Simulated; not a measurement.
# Au2Cr2S4, r2SCAN: a self-consistent calculation at fixed positions

Program: an electronic-structure code (development build), plane waves with its own PAW datasets. The cell is strained, with displaced atoms. It was generated, and needn't be a real material.

## Input

Lengths are in Å, energies in eV and positions fractional. Keys for the starting density, mixing and convergence are left out.

```yaml
crystal:
  lattice:
    - [5.21953, 3.10189, -0.010478]
    - [-1.69973, 3.032412, 0.032998]
    - [1.695184, 1.086456, 7.190375]
  atoms:
    - { symbol: Au, position: [0.181547, 0.964153, 0.501564] }
    - { symbol: Au, position: [0.697349, 0.510942, 0.42392] }
    - { symbol: Cr, position: [0.201772, 0.477776, 0.996692] }
    - { symbol: Cr, position: [0.637348, 0.984663, 0.965587] }
    - { symbol: S, position: [0.089585, 0.982762, 0.80647] }
    - { symbol: S, position: [0.599175, 0.600032, 0.792388] }
    - { symbol: S, position: [0.234325, 0.023995, 0.149121] }
    - { symbol: S, position: [0.735007, 0.545768, 0.153705] }
kpoints:
  mp_grid: { grid: [3, 5, 3], shift: [0.5, 0.5, 0.0] }
magnetization:
  spin_polarized: false
scf:
  occupations: { method: fermi_dirac, width: 0.0295 }
  lower_state_search: "off"
hamiltonian:
  pseudopotentials: { kind: paw }
  xc: r2scan
basis:
  ecutwfc: 500
```

## Result

- Free energy: -36714.5140 eV per cell, -4589.3143 eV per atom (its zero depends on the PAW datasets)
- Energy extrapolated to zero smearing: -36714.5024 eV per cell
- Valence electrons: 90
- k-points at the start of the run: 23
- Spin: not polarised

Electrons near each atom are the smooth valence density's integral over a sphere (radii in Å: Au 1.40, Cr 1.40, S 1.32). The spheres may overlap, only waves up to 11 Å⁻¹ are summed, and the values aren't ionic charges.

| Atom | Electrons |
|---|---|
| Au 1 | 17.88 |
| Au 2 | 18.12 |
| Cr 3 | 13.89 |
| Cr 4 | 13.92 |
| S 5 | 5.53 |
| S 6 | 5.68 |
| S 7 | 5.78 |
| S 8 | 6.04 |

Long-wave Fourier components of the smooth valence density, as its integral over the cell times exp(-iG·r), in electrons:

| h k l | d, Å | Re | Im |
|---|---|---|---|
| 0 0 1 | 7.193 | 1.89 | -3.34 |
| 1 0 0 | 5.849 | -2.60 | -1.62 |
| 1 0 1 | 5.281 | -0.51 | -0.72 |
| 1 0 -1 | 4.040 | -9.93 | -2.31 |
| 0 0 2 | 3.596 | 33.4 | 13.1 |
| 1 0 2 | 3.511 | -13.1 | -14.0 |
| 0 1 0 | 3.475 | 0.46 | 6.08 |
| 0 1 1 | 3.152 | -2.21 | 4.93 |
| 0 1 -1 | 3.106 | 0.56 | -11.1 |
| 1 1 0 | 3.013 | 1.77 | -14.4 |
| 2 0 1 | 3.004 | 6.91 | 8.50 |
| 1 -1 0 | 2.962 | 6.20 | -11.5 |
| 1 1 1 | 2.946 | -26.8 | 30.1 |
| 2 0 0 | 2.924 | -28.5 | -35.5 |

This state isn't known to be the ground state.
